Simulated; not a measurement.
# Zn4Th, PBEsol with spin-orbit coupling: a self-consistent calculation at fixed positions

Program: an electronic-structure code (development build), plane waves with its own PAW datasets. The cell matches entry 1539781 of the Crystallography Open Database, at 1.023 times its volume per atom.

## Input

Lengths are in Å, energies in eV and positions fractional. Keys for the starting density, mixing and convergence are left out.

```yaml
crystal:
  lattice:
    - [0.0, 4.305779, 0.0]
    - [4.305779, 0.0, 0.0]
    - [2.15289, 2.15289, -5.219233]
  atoms:
    - { symbol: Zn, position: [0.75, 0.25, 0.5] }
    - { symbol: Zn, position: [0.25, 0.75, 0.5] }
    - { symbol: Zn, position: [0.38, 0.38, 0.24] }
    - { symbol: Zn, position: [0.62, 0.62, 0.76] }
    - { symbol: Th, position: [0.0, 0.0, 0.0] }
kpoints:
  mp_grid: { grid: [5, 5, 4], shift: [0.5, 0.5, 0.0] }
magnetization:
  noncollinear: true
  spin_orbit: true
scf:
  occupations: { method: methfessel_paxton, width: 0.0979 }
hamiltonian:
  pseudopotentials: { kind: paw_fr }
  xc: pbesol
basis:
  ecutwfc: 420
```

## Result

- Free energy: -26253.0076 eV per cell, -5250.6015 eV per atom (its zero depends on the PAW datasets)
- Energy extrapolated to zero smearing: -26253.0081 eV per cell
- Valence electrons: 60
- k-points at the start of the run: 33
- Spin: spinor wavefunctions, with every site's spin moment under 0.01 μB

Electrons near each atom are the smooth valence density's integral over a sphere (radii in Å: Zn 1.40, Th 1.40). The spheres may overlap, only waves up to 11 Å⁻¹ are summed, and the values aren't ionic charges.

| Atom | Electrons |
|---|---|
| Zn 1 | 11.36 |
| Zn 2 | 11.36 |
| Zn 3 | 11.46 |
| Zn 4 | 11.46 |
| Th 5 | 8.37 |

Long-wave Fourier components of the smooth valence density, as its integral over the cell times exp(-iG·r), in electrons:

| h k l | d, Å | Re | Im |
|---|---|---|---|
| 0 0 1 | 5.219 | -11.7 | 0.00 |
| 0 1 0 | 3.980 | -8.13 | 0.00 |
| 0 1 1 | 3.980 | -8.13 | 0.00 |
| 1 0 0 | 3.980 | -8.13 | 0.00 |
| 1 0 1 | 3.980 | -8.13 | 0.00 |
| 1 1 1 | 3.045 | 3.73 | 0.00 |
| 1 -1 0 | 3.045 | 3.73 | 0.00 |
| 0 1 2 | 2.706 | 13.1 | 0.00 |
| 0 1 -1 | 2.706 | 13.1 | 0.00 |
| 1 0 2 | 2.706 | 13.1 | 0.00 |
| 1 0 -1 | 2.706 | 13.1 | 0.00 |
| 1 1 0 | 2.630 | 19.3 | 0.00 |
| 1 1 2 | 2.630 | 19.2 | 0.00 |
| 1 -1 1 | 2.630 | 19.3 | 0.00 |

This state isn't known to be the ground state.
